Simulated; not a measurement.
# Na8F7N, PBE: a self-consistent calculation at fixed positions

Program: an electronic-structure code (development build), plane waves with its own PAW datasets. The cell is a crystal's, with a point defect. It was generated, and needn't be a real material.

## Input

Lengths are in Å, energies in eV and positions fractional. Keys for the starting density, mixing and convergence are left out.

```yaml
crystal:
  lattice:
    - [0.0, 4.64170792, 4.64170792]
    - [4.64170792, 0.0, 4.64170792]
    - [4.64170792, 4.64170792, 0.0]
  atoms:
    - { symbol: Na, position: [0.0, 0.0, 0.0] }
    - { symbol: Na, position: [0.998630352, 0.998630352, 0.501369648] }
    - { symbol: Na, position: [0.998630352, 0.501369648, 0.998630352] }
    - { symbol: Na, position: [0.998630352, 0.501369648, 0.501369648] }
    - { symbol: Na, position: [0.501369648, 0.998630352, 0.998630352] }
    - { symbol: Na, position: [0.501369648, 0.998630352, 0.501369648] }
    - { symbol: Na, position: [0.501369648, 0.501369648, 0.998630352] }
    - { symbol: Na, position: [0.5, 0.5, 0.5] }
    - { symbol: F, position: [0.25, 0.25, 0.25] }
    - { symbol: F, position: [0.25, 0.25, 0.75] }
    - { symbol: F, position: [0.25, 0.75, 0.25] }
    - { symbol: F, position: [0.25, 0.75, 0.75] }
    - { symbol: F, position: [0.75, 0.25, 0.25] }
    - { symbol: F, position: [0.75, 0.25, 0.75] }
    - { symbol: F, position: [0.75, 0.75, 0.25] }
    - { symbol: "N", position: [0.75, 0.75, 0.75], spin: 2.0 }
kpoints:
  mp_grid: { grid: [4, 4, 4], shift: [0.0, 0.0, 0.0] }
magnetization:
  spin_polarized: true
scf:
  occupations: { method: fermi_dirac, width: 0.0121 }
hamiltonian:
  pseudopotentials: { kind: paw }
  xc: pbe
basis:
  ecutwfc: 420
```

## Result

- Free energy: -17948.8547 eV per cell, -1121.8034 eV per atom (its zero depends on the PAW datasets)
- Energy extrapolated to zero smearing: -17948.8547 eV per cell
- Valence electrons: 126
- k-points at the start of the run: 36 (the crystal's symmetry wasn't imposed)
- Spin: collinear
- Total spin moment of the cell: about 2.0 μB

Electrons near each atom are the smooth valence density's integral over a sphere (radii in Å: Na 1.40, F 0.96, N 1.02). The spheres may overlap, only waves up to 11 Å⁻¹ are summed, and the values aren't ionic charges. The spin moments are the program's own, from other spheres that don't overlap.

| Atom | Electrons | Spin moment, μB |
|---|---|---|
| Na 1 | 8.45 | 0.00 |
| Na 2 | 8.49 | 0.01 |
| Na 3 | 8.49 | 0.01 |
| Na 4 | 8.49 | 0.01 |
| Na 5 | 8.49 | 0.01 |
| Na 6 | 8.49 | 0.01 |
| Na 7 | 8.49 | 0.01 |
| Na 8 | 8.45 | 0.00 |
| F 9 | 6.72 | 0.00 |
| F 10 | 6.72 | 0.02 |
| F 11 | 6.72 | 0.01 |
| F 12 | 6.72 | 0.02 |
| F 13 | 6.72 | 0.01 |
| F 14 | 6.72 | 0.02 |
| F 15 | 6.72 | 0.01 |
| N 16 | 4.46 | 1.50 |

Long-wave Fourier components of the smooth valence density, as its integral over the cell times exp(-iG·r), in electrons:

| h k l | d, Å | Re | Im |
|---|---|---|---|
| 0 0 1 | 5.360 | 0.00 | -1.84 |
| 0 1 0 | 5.360 | 0.00 | -1.67 |
| 1 0 0 | 5.360 | 0.00 | -1.67 |
| 1 1 1 | 5.360 | 0.00 | 1.67 |
| 0 1 1 | 4.642 | 2.14 | 0.00 |
| 1 0 1 | 4.642 | 2.14 | 0.00 |
| 1 1 0 | 4.642 | 2.13 | 0.00 |
| 0 1 -1 | 3.282 | -2.30 | 0.00 |
| 1 0 -1 | 3.282 | -2.30 | 0.00 |
| 1 1 2 | 3.282 | -2.31 | 0.00 |
| 1 2 1 | 3.282 | -2.06 | 0.00 |
| 1 -1 0 | 3.282 | -2.06 | 0.00 |
| 2 1 1 | 3.282 | -2.06 | 0.00 |
| 0 1 2 | 2.799 | 0.00 | 2.47 |

This state isn't known to be the ground state.
